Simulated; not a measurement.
# Na6S8Sb2, r2SCAN: a self-consistent calculation at fixed positions

Program: an electronic-structure code (development build), plane waves with its own PAW datasets. The cell is a slab in vacuum. It was generated, and needn't be a real material.

## Input

Lengths are in Å, energies in eV and positions fractional. Keys for the starting density, mixing and convergence are left out.

```yaml
crystal:
  lattice:
    - [7.333403, 0.0, 0.0]
    - [-0.019009, 7.341819, 0.0]
    - [0.0, 0.0, 23.4894364]
  atoms:
    - { symbol: Na, position: [0.002163, 0.508415, 0.39255594] }
    - { symbol: Na, position: [0.498569, 0.01774, 0.36186479] }
    - { symbol: Na, position: [0.497915, 0.999688, 0.51475371] }
    - { symbol: Na, position: [0.993733, 0.511016, 0.54848437] }
    - { symbol: Na, position: [0.99725, 0.012029, 0.53663262] }
    - { symbol: Na, position: [0.502603, 0.501288, 0.37000715] }
    - { symbol: S, position: [0.20321, 0.172992, 0.43123921] }
    - { symbol: S, position: [0.177285, 0.78585, 0.63813521] }
    - { symbol: S, position: [0.781531, 0.824205, 0.43740749] }
    - { symbol: S, position: [0.817914, 0.214938, 0.6358701] }
    - { symbol: S, position: [0.705339, 0.315125, 0.47634986] }
    - { symbol: S, position: [0.662202, 0.707999, 0.59151787] }
    - { symbol: S, position: [0.308351, 0.675945, 0.47255048] }
    - { symbol: S, position: [0.331179, 0.280514, 0.59504074] }
    - { symbol: Sb, position: [0.988878, 0.004913, 0.37037221] }
    - { symbol: Sb, position: [0.498012, 0.48547, 0.53122277] }
kpoints:
  mp_grid: { grid: [3, 3, 1], shift: [0.5, 0.5, 0.0] }
magnetization:
  spin_polarized: false
scf:
  occupations: { method: fermi_dirac, width: 0.0559 }
  lower_state_search: "off"
hamiltonian:
  pseudopotentials: { kind: paw }
  xc: r2scan
efield:
  axis: 3
  dipole_correction: true
basis:
  ecutwfc: 500
```

## Result

- Free energy: -29179.5682 eV per cell, -1823.7230 eV per atom (its zero depends on the PAW datasets)
- Energy extrapolated to zero smearing: -29179.4715 eV per cell
- Valence electrons: 132
- k-points at the start of the run: 5
- Spin: not polarised

Electrons near each atom are the smooth valence density's integral over a sphere (radii in Å: Na 1.40, S 1.32, Sb 1.40). The spheres may overlap, only waves up to 11 Å⁻¹ are summed, and the values aren't ionic charges.

| Atom | Electrons |
|---|---|
| Na 1 | 8.14 |
| Na 2 | 8.13 |
| Na 3 | 8.20 |
| Na 4 | 8.15 |
| Na 5 | 8.13 |
| Na 6 | 8.11 |
| S 7 | 5.24 |
| S 8 | 4.79 |
| S 9 | 5.18 |
| S 10 | 4.80 |
| S 11 | 5.30 |
| S 12 | 5.09 |
| S 13 | 5.27 |
| S 14 | 5.09 |
| Sb 15 | 13.00 |
| Sb 16 | 13.12 |

Long-wave Fourier components of the smooth valence density, as the integral over the cell of the density times exp(-iG·r), in electrons:

| h k l | d, Å | Re | Im |
|---|---|---|---|
| 0 0 1 | 23.489 | -110 | -12.1 |
| 0 0 2 | 11.745 | 57.2 | 14.4 |
| 0 0 3 | 7.830 | -5.25 | -3.54 |
| 0 1 0 | 7.342 | 0.66 | -2.22 |
| 1 0 0 | 7.333 | -1.29 | 1.36 |
| 0 1 1 | 7.008 | 2.07 | -6.37 |
| 0 1 -1 | 7.008 | 2.95 | 9.92 |
| 1 0 1 | 7.000 | 3.56 | -3.07 |
| 1 0 -1 | 7.000 | 2.60 | 0.64 |
| 0 1 2 | 6.226 | -8.53 | 10.7 |
| 0 1 -2 | 6.226 | -9.05 | -12.1 |
| 1 0 2 | 6.220 | -7.73 | 5.17 |
| 1 0 -2 | 6.220 | -6.85 | -3.44 |
| 0 0 4 | 5.872 | -20.4 | -15.3 |

This state isn't known to be the ground state.
